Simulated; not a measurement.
# Si6Cr10, PBE: a self-consistent calculation at fixed positions

Program: an electronic-structure code (development build), plane waves with its own PAW datasets. The cell is a known structure type with other elements put in, at an estimated volume. It was generated, and needn't be a real material.

## Input

Lengths are in Å, energies in eV and positions fractional. Keys for the starting density, mixing and convergence are left out.

```yaml
crystal:
  lattice:
    - [0.0, 0.0, 4.65827147]
    - [4.57271098, -4.57271098, 2.32913574]
    - [4.57271098, 4.57271098, -2.32913574]
  atoms:
    - { symbol: Si, position: [0.25, 0.0, 0.0] }
    - { symbol: Si, position: [0.75, 0.0, 0.0] }
    - { symbol: Cr, position: [0.75, 0.5, 0.5], spin: 3.0 }
    - { symbol: Cr, position: [0.25, 0.5, 0.5], spin: 3.0 }
    - { symbol: Si, position: [0.67, 0.5, 0.84] }
    - { symbol: Si, position: [0.17, 0.16, 0.5] }
    - { symbol: Si, position: [0.33, 0.5, 0.16] }
    - { symbol: Si, position: [0.83, 0.84, 0.5] }
    - { symbol: Cr, position: [0.223, 0.851, 0.297], spin: 3.0 }
    - { symbol: Cr, position: [0.074, 0.703, 0.851], spin: 3.0 }
    - { symbol: Cr, position: [0.777, 0.149, 0.703], spin: 3.0 }
    - { symbol: Cr, position: [0.926, 0.297, 0.149], spin: -3.0 }
    - { symbol: Cr, position: [0.277, 0.297, 0.851], spin: -3.0 }
    - { symbol: Cr, position: [0.426, 0.851, 0.703], spin: -3.0 }
    - { symbol: Cr, position: [0.723, 0.703, 0.149], spin: -3.0 }
    - { symbol: Cr, position: [0.574, 0.149, 0.297], spin: -3.0 }
kpoints:
  mp_grid: { grid: [4, 3, 3], shift: [0.5, 0.0, 0.0] }
magnetization:
  spin_polarized: true
scf:
  occupations: { method: cold, width: 0.1066 }
hamiltonian:
  pseudopotentials: { kind: paw }
  xc: pbe
basis:
  ecutwfc: 420
```

## Result

- Free energy: -37596.8822 eV per cell, -2349.8051 eV per atom (its zero depends on the PAW datasets)
- Energy extrapolated to zero smearing: -37596.8826 eV per cell
- Valence electrons: 164
- k-points at the start of the run: 18
- Spin: collinear
- Total spin moment of the cell: about 0.0 μB

Electrons near each atom are the smooth valence density's integral over a sphere (radii in Å: Si 1.40, Cr 1.40). The spheres may overlap, only waves up to 11 Å⁻¹ are summed, and the values aren't ionic charges. The spin moments are the program's own, from other spheres that don't overlap.

| Atom | Electrons | Spin moment, μB |
|---|---|---|
| Si 1 | 4.31 | 0.00 |
| Si 2 | 4.31 | 0.00 |
| Cr 3 | 13.88 | 0.00 |
| Cr 4 | 13.88 | 0.00 |
| Si 5 | 3.92 | 0.00 |
| Si 6 | 3.92 | 0.00 |
| Si 7 | 3.92 | 0.00 |
| Si 8 | 3.92 | 0.00 |
| Cr 9 | 13.79 | 0.34 |
| Cr 10 | 13.79 | 0.36 |
| Cr 11 | 13.79 | 0.34 |
| Cr 12 | 13.79 | 0.37 |
| Cr 13 | 13.79 | -0.34 |
| Cr 14 | 13.79 | -0.36 |
| Cr 15 | 13.79 | -0.34 |
| Cr 16 | 13.79 | -0.36 |

Long-wave Fourier components of the smooth valence density, as its integral over the cell times exp(-iG·r), in electrons:

| h k l | d, Å | Re | Im |
|---|---|---|---|
| 0 0 1 | 6.467 | -6.80 | 0.00 |
| 0 1 0 | 6.467 | -6.80 | 0.00 |
| 0 1 -1 | 4.573 | 6.89 | 0.00 |
| 0 1 1 | 4.573 | 6.89 | 0.00 |
| 0 0 2 | 3.233 | -20.6 | 0.00 |
| 0 2 0 | 3.233 | -20.6 | 0.00 |
| 1 0 1 | 3.073 | 21.1 | 0.00 |
| 1 0 -2 | 3.073 | -21.0 | 0.00 |
| 1 1 1 | 3.073 | -21.1 | 0.00 |
| 1 1 -2 | 3.073 | 21.1 | 0.00 |
| 1 2 -1 | 3.073 | -21.1 | 0.00 |
| 1 -1 0 | 3.073 | -21.1 | 0.00 |
| 1 -1 -1 | 3.073 | 21.1 | 0.00 |
| 1 2 0 | 3.073 | 21.1 | 0.00 |

This state isn't known to be the ground state.
